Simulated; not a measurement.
# S4Ba2Fe2, a composed functional: a self-consistent calculation at fixed positions

Program: an electronic-structure code (development build), plane waves with its own PAW datasets. The cell is a known structure type with other elements put in, then strained and with its atoms displaced. It was generated, and needn't be a real material.

## Input

Lengths are in Å, energies in eV and positions fractional. Keys for the starting density, mixing and convergence are left out.

```yaml
crystal:
  lattice:
    - [4.355437, 0.010639, 0.000295]
    - [0.010639, 4.347556, 0.008538]
    - [0.000591, 0.01714, 8.713065]
  atoms:
    - { symbol: S, position: [0.729753, 0.216798, 0.479652] }
    - { symbol: S, position: [0.24275, 0.759224, 0.480405] }
    - { symbol: S, position: [0.26676, 0.275121, 0.172927] }
    - { symbol: S, position: [0.784992, 0.788866, 0.847303] }
    - { symbol: Ba, position: [0.272178, 0.292997, 0.809146] }
    - { symbol: Ba, position: [0.748362, 0.724387, 0.193063] }
    - { symbol: Fe, position: [0.198098, 0.276181, 0.434342] }
    - { symbol: Fe, position: [0.762001, 0.728525, 0.5604] }
kpoints:
  mp_grid: { grid: [4, 4, 2], shift: [0.5, 0.0, 0.5] }
magnetization:
  spin_polarized: false
scf:
  occupations: { method: methfessel_paxton, width: 0.0697 }
  lower_state_search: "off"
hamiltonian:
  pseudopotentials: { kind: paw }
  xc: { exchange: pbe, correlation: pbe }
basis:
  ecutwfc: 420
```

## Result

- Free energy: -24476.0772 eV per cell, -3059.5097 eV per atom (its zero depends on the PAW datasets)
- Energy extrapolated to zero smearing: -24476.0771 eV per cell
- Valence electrons: 76
- k-points at the start of the run: 16
- Spin: not polarised

Electrons near each atom are the smooth valence density's integral over a sphere (radii in Å: S 1.32, Ba 1.40, Fe 1.40). The spheres may overlap, only waves up to 11 Å⁻¹ are summed, and the values aren't ionic charges.

| Atom | Electrons |
|---|---|
| S 1 | 5.68 |
| S 2 | 5.67 |
| S 3 | 5.43 |
| S 4 | 5.36 |
| Ba 5 | 7.40 |
| Ba 6 | 7.45 |
| Fe 7 | 16.38 |
| Fe 8 | 15.99 |

Long-wave Fourier components of the smooth valence density, as its integral over the cell times exp(-iG·r), in electrons:

| h k l | d, Å | Re | Im |
|---|---|---|---|
| 0 0 1 | 8.713 | -27.1 | -2.26 |
| 0 0 2 | 4.356 | 14.3 | 3.25 |
| 1 0 0 | 4.355 | 4.63 | 0.68 |
| 0 1 0 | 4.348 | -5.02 | 0.28 |
| 0 1 1 | 3.896 | -4.92 | 0.93 |
| 1 0 1 | 3.896 | -11.0 | -1.27 |
| 1 0 -1 | 3.896 | 2.26 | 0.44 |
| 0 1 -1 | 3.884 | 9.07 | -0.84 |
| 1 1 0 | 3.084 | -29.9 | 1.14 |
| 0 1 2 | 3.083 | 15.6 | 1.76 |
| 1 0 2 | 3.080 | 19.2 | 4.11 |
| 1 0 -2 | 3.080 | -12.5 | -1.15 |
| 0 1 -2 | 3.071 | -16.7 | 0.59 |
| 1 -1 0 | 3.069 | 28.8 | 3.17 |

This state isn't known to be the ground state.
